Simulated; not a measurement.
# Li4As8Pd4, r2SCAN: a self-consistent calculation at fixed positions

Program: an electronic-structure code (development build), plane waves with its own PAW datasets. The cell is a known structure type with other elements put in, then strained and with its atoms displaced. It was generated, and needn't be a real material.

## Input

Lengths are in Å, energies in eV and positions fractional. Keys for the starting density, mixing and convergence are left out.

```yaml
crystal:
  lattice:
    - [5.748523, 0.018574, -0.040715]
    - [0.011593, 3.558023, -0.010359]
    - [-0.090466, -0.036881, 12.755581]
  atoms:
    - { symbol: Li, position: [0.015651, 0.222216, 0.171519] }
    - { symbol: Li, position: [0.488319, 0.744703, 0.665566] }
    - { symbol: Li, position: [0.499512, 0.239215, 0.321895] }
    - { symbol: Li, position: [0.9783, 0.73748, 0.826334] }
    - { symbol: As, position: [0.137135, 0.2865, 0.680018] }
    - { symbol: As, position: [0.361304, 0.773441, 0.183982] }
    - { symbol: As, position: [0.650889, 0.258163, 0.815877] }
    - { symbol: As, position: [0.860242, 0.763824, 0.31615] }
    - { symbol: Pd, position: [0.03367, 0.234668, 0.409427] }
    - { symbol: Pd, position: [0.469095, 0.766588, 0.90905] }
    - { symbol: Pd, position: [0.533599, 0.251197, 0.07757] }
    - { symbol: Pd, position: [0.984723, 0.753878, 0.582543] }
    - { symbol: As, position: [0.201241, 0.28372, 0.967288] }
    - { symbol: As, position: [0.299319, 0.77049, 0.458531] }
    - { symbol: As, position: [0.689095, 0.245496, 0.53286] }
    - { symbol: As, position: [0.834369, 0.737439, 0.028243] }
kpoints:
  mp_grid: { grid: [3, 5, 2], shift: [0.5, 0.0, 0.0] }
magnetization:
  spin_polarized: false
scf:
  occupations: { method: fermi_dirac, width: 0.1383 }
  lower_state_search: "off"
hamiltonian:
  pseudopotentials: { kind: paw }
  xc: r2scan
basis:
  ecutwfc: 500
```

## Result

- Free energy: -67682.9157 eV per cell, -4230.1822 eV per atom (its zero depends on the PAW datasets)
- Energy extrapolated to zero smearing: -67682.6866 eV per cell
- Valence electrons: 204
- k-points at the start of the run: 16
- Spin: not polarised

Electrons near each atom are the smooth valence density's integral over a sphere (radii in Å: Li 1.40, As 1.40, Pd 1.40). The spheres may overlap, only waves up to 11 Å⁻¹ are summed, and the values aren't ionic charges.

| Atom | Electrons |
|---|---|
| Li 1 | 2.83 |
| Li 2 | 2.77 |
| Li 3 | 2.83 |
| Li 4 | 2.85 |
| As 5 | 14.24 |
| As 6 | 14.09 |
| As 7 | 14.16 |
| As 8 | 14.20 |
| Pd 9 | 17.81 |
| Pd 10 | 17.69 |
| Pd 11 | 17.64 |
| Pd 12 | 17.77 |
| As 13 | 14.23 |
| As 14 | 14.26 |
| As 15 | 14.06 |
| As 16 | 14.05 |

Long-wave Fourier components of the smooth valence density, as its integral over the cell times exp(-iG·r), in electrons:

| h k l | d, Å | Re | Im |
|---|---|---|---|
| 0 0 1 | 12.755 | 0.14 | -0.08 |
| 0 0 2 | 6.377 | 38.1 | 3.40 |
| 1 0 0 | 5.748 | 2.70 | -2.41 |
| 1 0 -1 | 5.268 | -40.6 | 2.50 |
| 1 0 1 | 5.213 | -43.5 | 0.30 |
| 1 0 -2 | 4.300 | 2.05 | -0.19 |
| 0 0 3 | 4.252 | 3.30 | 0.67 |
| 1 0 2 | 4.240 | -0.20 | -2.41 |
| 0 1 0 | 3.558 | 1.15 | 0.29 |
| 1 0 -3 | 3.442 | 33.7 | -0.91 |
| 0 1 -1 | 3.432 | -19.3 | 5.57 |
| 0 1 1 | 3.422 | 11.6 | -6.63 |
| 1 0 3 | 3.395 | 32.8 | -2.58 |
| 0 0 4 | 3.189 | -6.50 | -1.74 |

This state isn't known to be the ground state.
